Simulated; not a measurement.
# K2LiAsF6, PBE: a self-consistent calculation at fixed positions

Program: an electronic-structure code (development build), plane waves with its own PAW datasets. The cell is a known structure type with other elements put in, at an estimated volume. It was generated, and needn't be a real material.

## Input

Lengths are in Å, energies in eV and positions fractional. Keys for the starting density, mixing and convergence are left out.

```yaml
crystal:
  lattice:
    - [0.0, 3.922184, 3.922184]
    - [3.922184, 0.0, 3.922184]
    - [3.922184, 3.922184, 0.0]
  atoms:
    - { symbol: K, position: [0.25, 0.25, 0.25] }
    - { symbol: K, position: [0.75, 0.75, 0.75] }
    - { symbol: Li, position: [0.5, 0.5, 0.5] }
    - { symbol: As, position: [0.0, 0.0, 0.0] }
    - { symbol: F, position: [0.7689, 0.2311, 0.2311] }
    - { symbol: F, position: [0.2311, 0.7689, 0.2311] }
    - { symbol: F, position: [0.2311, 0.7689, 0.7689] }
    - { symbol: F, position: [0.7689, 0.2311, 0.7689] }
    - { symbol: F, position: [0.2311, 0.2311, 0.7689] }
    - { symbol: F, position: [0.7689, 0.7689, 0.2311] }
kpoints:
  mp_grid: { grid: [4, 4, 4], shift: [0.0, 0.0, 0.0] }
magnetization:
  spin_polarized: false
scf:
  occupations: { method: fermi_dirac }
  lower_state_search: "off"
hamiltonian:
  pseudopotentials: { kind: paw }
  xc: pbe
basis:
  ecutwfc: 420
```

## Result

- Free energy: -12991.3387 eV per cell, -1299.1339 eV per atom (its zero depends on the PAW datasets)
- Energy extrapolated to zero smearing: -12991.3387 eV per cell
- Valence electrons: 78
- k-points at the start of the run: 8
- Spin: not polarised

Electrons near each atom are the smooth valence density's integral over a sphere (radii in Å: K 1.40, Li 1.40, As 1.40, F 0.96). The spheres may overlap, only waves up to 11 Å⁻¹ are summed, and the values aren't ionic charges.

| Atom | Electrons |
|---|---|
| K 1 | 7.88 |
| K 2 | 7.88 |
| Li 3 | 3.05 |
| As 4 | 16.44 |
| F 5 | 6.81 |
| F 6 | 6.81 |
| F 7 | 6.81 |
| F 8 | 6.81 |
| F 9 | 6.81 |
| F 10 | 6.81 |

Long-wave Fourier components of the smooth valence density, as its integral over the cell times exp(-iG·r), in electrons:

| h k l | d, Å | Re | Im |
|---|---|---|---|
| 0 1 0 | 4.529 | 14.3 | 0.00 |
| 1 0 0 | 4.529 | 14.3 | 0.00 |
| 1 1 1 | 4.529 | 14.3 | 0.00 |
| 0 0 1 | 4.529 | 14.3 | 0.00 |
| 1 1 0 | 3.922 | 13.7 | 0.00 |
| 0 1 1 | 3.922 | 13.7 | 0.00 |
| 1 0 1 | 3.922 | 13.7 | 0.00 |
| 1 -1 0 | 2.773 | 10.6 | 0.00 |
| 0 1 -1 | 2.773 | 10.6 | 0.00 |
| 1 0 -1 | 2.773 | 10.6 | 0.00 |
| 1 2 1 | 2.773 | 10.6 | 0.00 |
| 2 1 1 | 2.773 | 10.6 | 0.00 |
| 1 1 2 | 2.773 | 10.6 | 0.00 |
| 0 2 1 | 2.365 | 5.73 | 0.00 |

This state isn't known to be the ground state.
